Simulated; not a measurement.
# Pt3V, PBE: a self-consistent calculation at fixed positions

Program: an electronic-structure code (development build), plane waves with its own PAW datasets. The cell is disordered. It was generated, and needn't be a real material.

## Input

Lengths are in Å, energies in eV and positions fractional. Keys for the starting density, mixing and convergence are left out.

```yaml
crystal:
  lattice:
    - [3.921413, 0.92872, -0.343348]
    - [-0.313372, 4.185641, -0.140264]
    - [0.229971, -0.009602, 3.893326]
  atoms:
    - { symbol: Pt, position: [0.924358, 0.618972, 0.84025] }
    - { symbol: Pt, position: [0.405789, 0.15849, 0.811749] }
    - { symbol: Pt, position: [0.903218, 0.142371, 0.217531] }
    - { symbol: V, position: [0.45645, 0.729898, 0.300753] }
kpoints:
  mp_grid: { grid: [5, 4, 5], shift: [0.5, 0.0, 0.0] }
magnetization:
  spin_polarized: false
scf:
  occupations: { method: fermi_dirac }
  lower_state_search: "off"
hamiltonian:
  pseudopotentials: { kind: paw }
  xc: pbe
basis:
  ecutwfc: 420
```

## Result

- Free energy: -40481.5073 eV per cell, -10120.3768 eV per atom (its zero depends on the PAW datasets)
- Energy extrapolated to zero smearing: -40481.4120 eV per cell
- Valence electrons: 67
- k-points at the start of the run: 51
- Spin: not polarised

Electrons near each atom are the smooth valence density's integral over a sphere (radii in Å: Pt 1.40, V 1.40). The spheres may overlap, only waves up to 11 Å⁻¹ are summed, and the values aren't ionic charges.

| Atom | Electrons |
|---|---|
| Pt 1 | 17.13 |
| Pt 2 | 17.13 |
| Pt 3 | 17.17 |
| V 4 | 12.09 |

Long-wave Fourier components of the smooth valence density, as its integral over the cell times exp(-iG·r), in electrons:

| h k l | d, Å | Re | Im |
|---|---|---|---|
| 0 1 0 | 4.143 | 4.73 | -2.85 |
| 1 0 0 | 3.992 | 2.29 | 3.65 |
| 0 0 1 | 3.896 | 11.7 | 1.18 |
| 1 1 0 | 3.133 | -7.11 | -3.62 |
| 0 1 -1 | 2.891 | -2.08 | 3.05 |
| 1 0 -1 | 2.819 | 0.70 | 3.36 |
| 0 1 1 | 2.788 | 1.38 | -9.92 |
| 1 0 1 | 2.758 | 10.5 | 1.02 |
| 1 -1 0 | 2.671 | -3.59 | -1.66 |
| 1 1 -1 | 2.497 | 7.08 | 29.7 |
| 1 1 1 | 2.390 | -19.6 | -20.3 |
| 1 -1 1 | 2.212 | 25.2 | -8.71 |
| 1 -1 -1 | 2.194 | -26.7 | -5.35 |
| 0 2 0 | 2.072 | -9.38 | -20.9 |

This state isn't known to be the ground state.
